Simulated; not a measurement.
# Ce2As2Hg2O2, a composed functional: a self-consistent calculation at fixed positions

Program: an electronic-structure code (development build), plane waves with its own PAW datasets. The cell is a known structure type with other elements put in, at an estimated volume. It was generated, and needn't be a real material.

## Input

Lengths are in Å, energies in eV and positions fractional. Keys for the starting density, mixing and convergence are left out.

```yaml
crystal:
  lattice:
    - [4.194408, 0.0, 0.0]
    - [0.0, 4.194408, 0.0]
    - [0.0, 0.0, 9.179653]
  atoms:
    - { symbol: Ce, position: [0.25, 0.25, 0.1239] }
    - { symbol: Ce, position: [0.75, 0.75, 0.8761] }
    - { symbol: As, position: [0.25, 0.25, 0.6951] }
    - { symbol: As, position: [0.75, 0.75, 0.3049] }
    - { symbol: Hg, position: [0.75, 0.25, 0.5] }
    - { symbol: Hg, position: [0.25, 0.75, 0.5] }
    - { symbol: O, position: [0.75, 0.25, 0.0] }
    - { symbol: O, position: [0.25, 0.75, 0.0] }
kpoints:
  mp_grid: { grid: [4, 4, 2], shift: [0.0, 0.0, 0.5] }
magnetization:
  spin_polarized: false
scf:
  occupations: { method: fermi_dirac }
  lower_state_search: "off"
hamiltonian:
  pseudopotentials: { kind: paw }
  xc: { exchange: { slater: 0.43, pbe: 0.57 }, correlation: pbesol }
basis:
  ecutwfc: 420
```

## Result

- Free energy: -51040.6143 eV per cell, -6380.0768 eV per atom (its zero depends on the PAW datasets)
- Energy extrapolated to zero smearing: -51040.3517 eV per cell
- Valence electrons: 106
- k-points at the start of the run: 6
- Spin: not polarised

Electrons near each atom are the smooth valence density's integral over a sphere (radii in Å: Ce 1.40, As 1.40, Hg 1.40, O 0.95). The spheres may overlap, only waves up to 11 Å⁻¹ are summed, and the values aren't ionic charges.

| Atom | Electrons |
|---|---|
| Ce 1 | 9.31 |
| Ce 2 | 9.31 |
| As 3 | 14.04 |
| As 4 | 14.04 |
| Hg 5 | 18.69 |
| Hg 6 | 18.69 |
| O 7 | 5.64 |
| O 8 | 5.64 |

Long-wave Fourier components of the smooth valence density, as its integral over the cell times exp(-iG·r), in electrons:

| h k l | d, Å | Re | Im |
|---|---|---|---|
| 0 0 1 | 9.180 | -20.6 | 0.00 |
| 0 0 2 | 4.590 | 23.9 | 0.00 |
| 0 1 1 | 3.815 | 12.8 | 0.00 |
| 0 1 -1 | 3.815 | -12.8 | 0.00 |
| 1 0 1 | 3.815 | 12.8 | 0.00 |
| 1 0 -1 | 3.815 | -12.8 | 0.00 |
| 0 1 2 | 3.096 | -22.7 | 0.00 |
| 0 1 -2 | 3.096 | 22.7 | 0.00 |
| 1 0 2 | 3.096 | -22.7 | 0.00 |
| 1 0 -2 | 3.096 | 22.7 | 0.00 |
| 0 0 3 | 3.060 | -5.32 | 0.00 |
| 1 1 0 | 2.966 | 4.81 | 0.00 |
| 1 -1 0 | 2.966 | -4.81 | 0.00 |
| 1 1 1 | 2.822 | -14.4 | 0.00 |

This state isn't known to be the ground state.
